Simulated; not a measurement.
# F12Ag2Sn2Fe4Si2O8, a composed functional: a self-consistent calculation at fixed positions

Program: an electronic-structure code (development build), plane waves with its own PAW datasets. The cell is a stack of two films. It was generated, and needn't be a real material.

## Input

Lengths are in Å, energies in eV and positions fractional. Keys for the starting density, mixing and convergence are left out.

```yaml
crystal:
  lattice:
    - [5.488227, -0.038413, 0.097365]
    - [-2.70944, 5.202699, -0.004644]
    - [0.251313, 0.118245, 14.37963]
  atoms:
    - { symbol: F, position: [0.130178, 0.14852, 0.149538] }
    - { symbol: F, position: [0.455236, 0.824182, 0.439409] }
    - { symbol: F, position: [0.755728, 0.649739, 0.228091] }
    - { symbol: F, position: [0.055408, 0.313416, 0.519103] }
    - { symbol: F, position: [0.573958, 0.021843, 0.273234] }
    - { symbol: F, position: [0.967999, 0.764927, 0.566533] }
    - { symbol: F, position: [0.273481, 0.804266, 0.115883] }
    - { symbol: F, position: [0.629378, 0.458194, 0.40466] }
    - { symbol: F, position: [0.667069, 0.261058, 0.081502] }
    - { symbol: F, position: [0.965738, 0.914799, 0.366734] }
    - { symbol: F, position: [0.839891, 0.82932, 0.006234] }
    - { symbol: F, position: [0.177839, 0.538553, 0.307859] }
    - { symbol: Ag, position: [0.923556, 0.405294, 0.194276] }
    - { symbol: Ag, position: [0.247628, 0.057364, 0.499703] }
    - { symbol: Sn, position: [0.227192, 0.037211, 0.055077] }
    - { symbol: Sn, position: [0.603864, 0.754187, 0.331208] }
    - { symbol: Fe, position: [0.574303, 0.725326, 0.728234] }
    - { symbol: Fe, position: [0.063508, 0.209527, 0.725223] }
    - { symbol: Fe, position: [0.733782, 0.027042, 0.907521] }
    - { symbol: Fe, position: [0.562791, 0.223482, 0.72382] }
    - { symbol: Si, position: [0.406008, 0.386083, 0.93803] }
    - { symbol: Si, position: [0.032448, 0.718041, 0.851687] }
    - { symbol: O, position: [0.258542, 0.046627, 0.634456] }
    - { symbol: O, position: [0.331955, 0.864457, 0.801563] }
    - { symbol: O, position: [0.401428, 0.411168, 0.8357] }
    - { symbol: O, position: [0.885945, 0.894144, 0.822086] }
    - { symbol: O, position: [0.787765, 0.582122, 0.639978] }
    - { symbol: O, position: [0.90144, 0.42653, 0.809401] }
    - { symbol: O, position: [0.200879, 0.53582, 0.627271] }
    - { symbol: O, position: [0.714071, 0.035086, 0.634711] }
kpoints:
  mp_grid: { grid: [4, 4, 2], shift: [0.5, 0.5, 0.5] }
magnetization:
  spin_polarized: false
scf:
  occupations: { method: fermi_dirac }
  lower_state_search: "off"
hamiltonian:
  pseudopotentials: { kind: paw }
  xc: { exchange: { b88: 0.37, slater: 0.63 }, correlation: pbe }
basis:
  ecutwfc: 420
```

## Result

- Free energy: -59638.1701 eV per cell, -1987.9390 eV per atom (its zero depends on the PAW datasets)
- Energy extrapolated to zero smearing: -59637.6793 eV per cell
- Valence electrons: 270
- k-points at the start of the run: 16
- Spin: not polarised

Electrons near each atom are the smooth valence density's integral over a sphere (radii in Å: F 0.96, Ag 1.40, Sn 1.40, Fe 1.40, Si 1.40, O 0.95). The spheres may overlap, only waves up to 11 Å⁻¹ are summed, and the values aren't ionic charges.

| Atom | Electrons |
|---|---|
| F 1 | 6.87 |
| F 2 | 6.74 |
| F 3 | 6.75 |
| F 4 | 6.47 |
| F 5 | 6.74 |
| F 6 | 6.73 |
| F 7 | 6.81 |
| F 8 | 6.62 |
| F 9 | 6.65 |
| F 10 | 6.75 |
| F 11 | 6.66 |
| F 12 | 6.65 |
| Ag 13 | 18.00 |
| Ag 14 | 18.13 |
| Sn 15 | 13.85 |
| Sn 16 | 13.41 |
| Fe 17 | 15.52 |
| Fe 18 | 15.41 |
| Fe 19 | 15.49 |
| Fe 20 | 15.59 |
| Si 21 | 4.70 |
| Si 22 | 6.07 |
| O 23 | 5.47 |
| O 24 | 5.73 |
| O 25 | 5.82 |
| O 26 | 5.81 |
| O 27 | 5.44 |
| O 28 | 5.70 |
| O 29 | 5.19 |
| O 30 | 5.33 |

Long-wave Fourier components of the smooth valence density, as its integral over the cell times exp(-iG·r), in electrons:

| h k l | d, Å | Re | Im |
|---|---|---|---|
| 0 0 1 | 14.371 | -11.0 | 22.7 |
| 0 0 2 | 7.186 | -37.0 | -12.5 |
| 0 1 0 | 5.183 | 31.9 | -4.33 |
| 0 1 1 | 4.902 | 20.6 | 5.72 |
| 1 -1 0 | 4.850 | 6.97 | 0.80 |
| 0 1 -1 | 4.850 | -8.82 | -24.0 |
| 1 0 0 | 4.847 | 5.47 | 10.9 |
| 0 0 3 | 4.790 | -2.60 | -23.0 |
| 1 0 1 | 4.648 | 4.17 | 6.11 |
| 1 -1 1 | 4.628 | -18.5 | 19.2 |
| 1 -1 -1 | 4.564 | -1.74 | -11.0 |
| 1 0 -1 | 4.540 | 6.90 | 27.9 |
| 0 1 2 | 4.238 | 8.99 | 6.44 |
| 0 1 -2 | 4.170 | 57.2 | -2.02 |

This state isn't known to be the ground state.
